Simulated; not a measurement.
# PbGeS4Li2, PBE: a self-consistent calculation at fixed positions

Program: an electronic-structure code (development build), plane waves with its own PAW datasets. The cell is strained, with displaced atoms. It was generated, and needn't be a real material.

## Input

Lengths are in Å, energies in eV and positions fractional. Keys for the starting density, mixing and convergence are left out.

```yaml
crystal:
  lattice:
    - [-3.330854, 3.331857, 3.963013]
    - [3.329823, -3.326369, 3.957533]
    - [3.329881, 3.325396, -3.9584]
  atoms:
    - { symbol: Pb, position: [0.01192, 0.925814, 0.970888] }
    - { symbol: Ge, position: [0.442575, 0.430635, 0.892938] }
    - { symbol: S, position: [0.463876, 0.449294, 0.59321] }
    - { symbol: S, position: [0.491545, 0.17323, 0.021873] }
    - { symbol: S, position: [0.832498, 0.880334, 0.374641] }
    - { symbol: S, position: [0.092013, 0.479864, 0.983675] }
    - { symbol: Li, position: [0.7979, 0.264479, 0.496914] }
    - { symbol: Li, position: [0.244188, 0.749992, 0.486163] }
kpoints:
  mp_grid: { grid: [4, 4, 4], shift: [0.5, 0.0, 0.0] }
magnetization:
  spin_polarized: false
scf:
  occupations: { method: fermi_dirac }
  lower_state_search: "off"
hamiltonian:
  pseudopotentials: { kind: paw }
  xc: pbe
basis:
  ecutwfc: 420
```

## Result

- Free energy: -20223.3626 eV per cell, -2527.9203 eV per atom (its zero depends on the PAW datasets)
- Energy extrapolated to zero smearing: -20223.3626 eV per cell
- Valence electrons: 58
- k-points at the start of the run: 32
- Spin: not polarised

Electrons near each atom are the smooth valence density's integral over a sphere (radii in Å: Pb 1.40, Ge 1.40, S 1.32, Li 1.40). The spheres may overlap, only waves up to 11 Å⁻¹ are summed, and the values aren't ionic charges.

| Atom | Electrons |
|---|---|
| Pb 1 | 11.80 |
| Ge 2 | 13.54 |
| S 3 | 5.60 |
| S 4 | 5.50 |
| S 5 | 5.21 |
| S 6 | 5.29 |
| Li 7 | 2.98 |
| Li 8 | 2.58 |

Long-wave Fourier components of the smooth valence density, as its integral over the cell times exp(-iG·r), in electrons:

| h k l | d, Å | Re | Im |
|---|---|---|---|
| 1 0 0 | 5.100 | -2.43 | -4.78 |
| 1 0 -1 | 5.098 | -3.75 | -0.68 |
| 0 1 0 | 5.097 | -4.68 | -3.08 |
| 0 1 -1 | 5.093 | -4.96 | 5.72 |
| 1 -1 0 | 4.709 | 19.4 | -5.98 |
| 0 0 1 | 4.708 | 16.7 | 7.97 |
| 1 1 -1 | 3.960 | 6.58 | 2.52 |
| 1 -1 -1 | 3.330 | 8.73 | -13.6 |
| 1 -1 1 | 3.329 | 11.7 | 0.93 |
| 2 0 -1 | 3.033 | 21.6 | -10.0 |
| 1 1 0 | 3.032 | 15.2 | 16.7 |
| 1 1 -2 | 3.029 | 17.3 | 1.15 |
| 0 2 -1 | 3.029 | 17.1 | 0.04 |
| 2 -1 -1 | 2.789 | -2.92 | 3.25 |

This state isn't known to be the ground state.
